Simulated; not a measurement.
# Sr6Sn4N4, a composed functional: a self-consistent calculation at fixed positions

Program: an electronic-structure code (development build), plane waves with its own PAW datasets. The cell is a known structure type with other elements put in, then strained and with its atoms displaced. It was generated, and needn't be a real material.

## Input

Lengths are in Å, energies in eV and positions fractional. Keys for the starting density, mixing and convergence are left out.

```yaml
crystal:
  lattice:
    - [9.556439, -0.012716, -0.055967]
    - [-0.005467, 4.023011, 0.002167]
    - [-3.948604, 0.010158, 9.191242]
  atoms:
    - { symbol: Sr, position: [0.31756, 0.244708, 0.944043] }
    - { symbol: Sr, position: [0.682374, 0.767603, 0.058877] }
    - { symbol: Sr, position: [0.519467, 0.245238, 0.660338] }
    - { symbol: Sr, position: [0.477124, 0.744988, 0.326582] }
    - { symbol: Sr, position: [0.121118, 0.245688, 0.354584] }
    - { symbol: Sr, position: [0.876395, 0.75457, 0.648794] }
    - { symbol: Sn, position: [0.762636, 0.259983, 0.357015] }
    - { symbol: Sn, position: [0.244836, 0.768824, 0.644002] }
    - { symbol: Sn, position: [0.925466, 0.251092, 0.954336] }
    - { symbol: Sn, position: [0.095121, 0.744339, 0.067474] }
    - { symbol: "N", position: [0.680909, 0.256902, 0.502271] }
    - { symbol: "N", position: [0.319151, 0.742832, 0.49392] }
    - { symbol: "N", position: [0.566782, 0.254722, 0.185075] }
    - { symbol: "N", position: [0.426786, 0.74108, 0.82102] }
kpoints:
  mp_grid: { grid: [2, 5, 2], shift: [0.0, 0.0, 0.0] }
magnetization:
  spin_polarized: false
scf:
  occupations: { method: fermi_dirac }
  lower_state_search: "off"
hamiltonian:
  pseudopotentials: { kind: paw }
  xc:
    exchange: { pbe: { weight: 1.0, kappa: 0.917, mu: 0.2056 } }
    correlation: pbe
basis:
  ecutwfc: 420
```

## Result

- Free energy: -46821.0085 eV per cell, -3344.3578 eV per atom (its zero depends on the PAW datasets)
- Energy extrapolated to zero smearing: -46820.9693 eV per cell
- Valence electrons: 136
- k-points at the start of the run: 12
- Spin: not polarised

Electrons near each atom are the smooth valence density's integral over a sphere (radii in Å: Sr 1.40, Sn 1.40, N 1.02). The spheres may overlap, only waves up to 11 Å⁻¹ are summed, and the values aren't ionic charges.

| Atom | Electrons |
|---|---|
| Sr 1 | 8.06 |
| Sr 2 | 8.05 |
| Sr 3 | 8.07 |
| Sr 4 | 8.07 |
| Sr 5 | 8.06 |
| Sr 6 | 8.04 |
| Sn 7 | 12.86 |
| Sn 8 | 12.92 |
| Sn 9 | 12.53 |
| Sn 10 | 12.55 |
| N 11 | 4.83 |
| N 12 | 4.84 |
| N 13 | 4.77 |
| N 14 | 4.79 |

Long-wave Fourier components of the smooth valence density, as its integral over the cell times exp(-iG·r), in electrons:

| h k l | d, Å | Re | Im |
|---|---|---|---|
| 0 0 1 | 9.168 | -0.38 | -2.25 |
| 1 0 0 | 8.758 | -1.29 | -1.76 |
| 1 0 -1 | 8.174 | 1.64 | -0.23 |
| 1 0 1 | 5.353 | 25.3 | -2.00 |
| 1 0 -2 | 4.957 | 21.8 | 0.50 |
| 2 0 -1 | 4.761 | 38.5 | -0.61 |
| 0 0 2 | 4.584 | 14.2 | -2.43 |
| 2 0 0 | 4.379 | -6.17 | 0.17 |
| 2 0 -2 | 4.087 | 7.21 | -0.17 |
| 0 1 0 | 4.023 | 0.62 | -0.12 |
| 0 1 1 | 3.685 | -10.3 | 1.73 |
| 0 1 -1 | 3.683 | 10.4 | -1.36 |
| 1 -1 0 | 3.659 | -22.7 | 0.01 |
| 1 1 0 | 3.653 | 22.8 | -2.10 |

This state isn't known to be the ground state.
